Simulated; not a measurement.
# NiSnTb, r2SCAN: a self-consistent calculation at fixed positions

Program: an electronic-structure code (development build), plane waves with its own PAW datasets. The cell is a slab in vacuum. It was generated, and needn't be a real material.

## Input

Lengths are in Å, energies in eV and positions fractional. Keys for the starting density, mixing and convergence are left out.

```yaml
crystal:
  lattice:
    - [4.562091, 0.0, 0.0]
    - [2.284911, -3.995373, 0.0]
    - [0.0, 0.0, 19.97283085]
  atoms:
    - { symbol: Ni, position: [0.689637, 0.641113, 0.49078677] }
    - { symbol: Sn, position: [0.316382, 0.271385, 0.42557813] }
    - { symbol: Tb, position: [0.253657, 0.277762, 0.57442187] }
kpoints:
  mp_grid: { grid: [5, 5, 1], shift: [0.5, 0.0, 0.0] }
magnetization:
  spin_polarized: false
scf:
  occupations: { method: cold, width: 0.0131 }
hamiltonian:
  pseudopotentials: { kind: paw }
  xc: r2scan
efield:
  axis: 3
  dipole_correction: true
  amplitude: 0.27
basis:
  ecutwfc: 500
```

## Result

- Free energy: -21832.4914 eV per cell, -7277.4971 eV per atom (its zero depends on the PAW datasets)
- Energy extrapolated to zero smearing: -21832.4915 eV per cell
- Valence electrons: 51
- k-points at the start of the run: 13
- Spin: not polarised

Electrons near each atom are the smooth valence density's integral over a sphere (radii in Å: Ni 1.38, Sn 1.40, Tb 1.40). The spheres may overlap, only waves up to 11 Å⁻¹ are summed, and the values aren't ionic charges.

| Atom | Electrons |
|---|---|
| Ni 1 | 17.23 |
| Sn 2 | 12.06 |
| Tb 3 | 16.71 |

Long-wave Fourier components of the smooth valence density, as its integral over the cell times exp(-iG·r), in electrons:

| h k l | d, Å | Re | Im |
|---|---|---|---|
| 0 0 1 | 19.973 | -46.9 | 1.09 |
| 0 0 2 | 9.986 | 35.9 | -1.66 |
| 0 0 3 | 6.658 | -21.7 | 1.44 |
| 0 0 4 | 4.993 | 8.17 | -0.39 |
| 0 1 0 | 3.995 | -13.4 | -11.6 |
| 0 0 5 | 3.995 | 1.74 | -1.36 |
| 1 1 0 | 3.963 | -29.4 | -5.41 |
| 1 0 0 | 3.960 | -9.95 | -8.59 |
| 0 1 1 | 3.918 | 15.2 | 9.04 |
| 0 1 -1 | 3.918 | 10.6 | 8.93 |
| 1 1 1 | 3.888 | 27.1 | 4.39 |
| 1 1 -1 | 3.888 | 26.4 | 8.03 |
| 1 0 1 | 3.885 | 12.2 | 8.01 |
| 1 0 -1 | 3.885 | 6.55 | 4.14 |

This state isn't known to be the ground state.
